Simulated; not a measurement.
# Li2Ce2, PBE +U: a self-consistent calculation at fixed positions

Program: an electronic-structure code (development build), plane waves with its own PAW datasets. The cell is a known structure type with other elements put in, at an estimated volume. It was generated, and needn't be a real material.

## Input

Lengths are in Å, energies in eV and positions fractional. Keys for the starting density, mixing and convergence are left out.

```yaml
crystal:
  lattice:
    - [3.55180946, 0.0, 3.55180946]
    - [0.0, 3.55180946, 0.0]
    - [3.55180946, 0.0, -3.55180946]
  atoms:
    - { symbol: Li, position: [0.0, 0.0, 0.0] }
    - { symbol: Li, position: [0.5, 0.0, 0.5] }
    - { symbol: Ce, position: [0.0, 0.5, 0.5] }
    - { symbol: Ce, position: [0.5, 0.5, 0.0] }
kpoints:
  mp_grid: { grid: [4, 5, 4], shift: [0.5, 0.5, 0.5] }
magnetization:
  spin_polarized: true
scf:
  occupations: { method: gaussian, width: 0.0103 }
hamiltonian:
  pseudopotentials: { kind: paw }
  xc: pbe
  hubbard:
    projectors: all-electron-ortho-atomic
    sites: [{ species: Ce, l: f, u_eff: 2.54 }]
basis:
  ecutwfc: 420
```

## Result

- Free energy: -13558.2671 eV per cell, -3389.5668 eV per atom (its zero depends on the PAW datasets)
- Energy extrapolated to zero smearing: -13558.2670 eV per cell
- Valence electrons: 30
- k-points at the start of the run: 40 (the crystal's symmetry wasn't imposed)
- Spin: collinear
- Total spin moment of the cell: about 3.0 μB

Electrons near each atom are the smooth valence density's integral over a sphere (radii in Å: Li 1.40, Ce 1.40). The spheres may overlap, only waves up to 11 Å⁻¹ are summed, and the values aren't ionic charges. The spin moments are the program's own, from other spheres that don't overlap.

| Atom | Electrons | Spin moment, μB |
|---|---|---|
| Li 1 | 2.91 | 0.05 |
| Li 2 | 2.91 | 0.05 |
| Ce 3 | 9.44 | 1.16 |
| Ce 4 | 9.44 | 1.16 |

Long-wave Fourier components of the smooth valence density, as its integral over the cell times exp(-iG·r), in electrons:

| h k l | d, Å | Re | Im |
|---|---|---|---|
| 0 1 0 | 3.552 | -7.58 | 0.00 |
| 1 0 1 | 3.552 | -7.56 | 0.00 |
| 1 0 -1 | 3.552 | -7.56 | 0.00 |
| 0 0 2 | 2.511 | 9.75 | 0.00 |
| 1 1 1 | 2.511 | 9.70 | 0.00 |
| 1 1 -1 | 2.511 | 9.70 | 0.00 |
| 1 -1 1 | 2.511 | 9.70 | 0.00 |
| 1 -1 -1 | 2.511 | 9.70 | 0.00 |
| 2 0 0 | 2.511 | 9.71 | 0.00 |
| 0 1 2 | 2.051 | -0.53 | 0.00 |
| 0 1 -2 | 2.051 | -0.53 | 0.00 |
| 2 1 0 | 2.051 | -0.57 | 0.00 |
| 2 -1 0 | 2.051 | -0.57 | 0.00 |
| 1 1 2 | 1.899 | 0.04 | 0.00 |

This state isn't known to be the ground state. An open f shell has many self-consistent states, and a run often ends in a higher one.
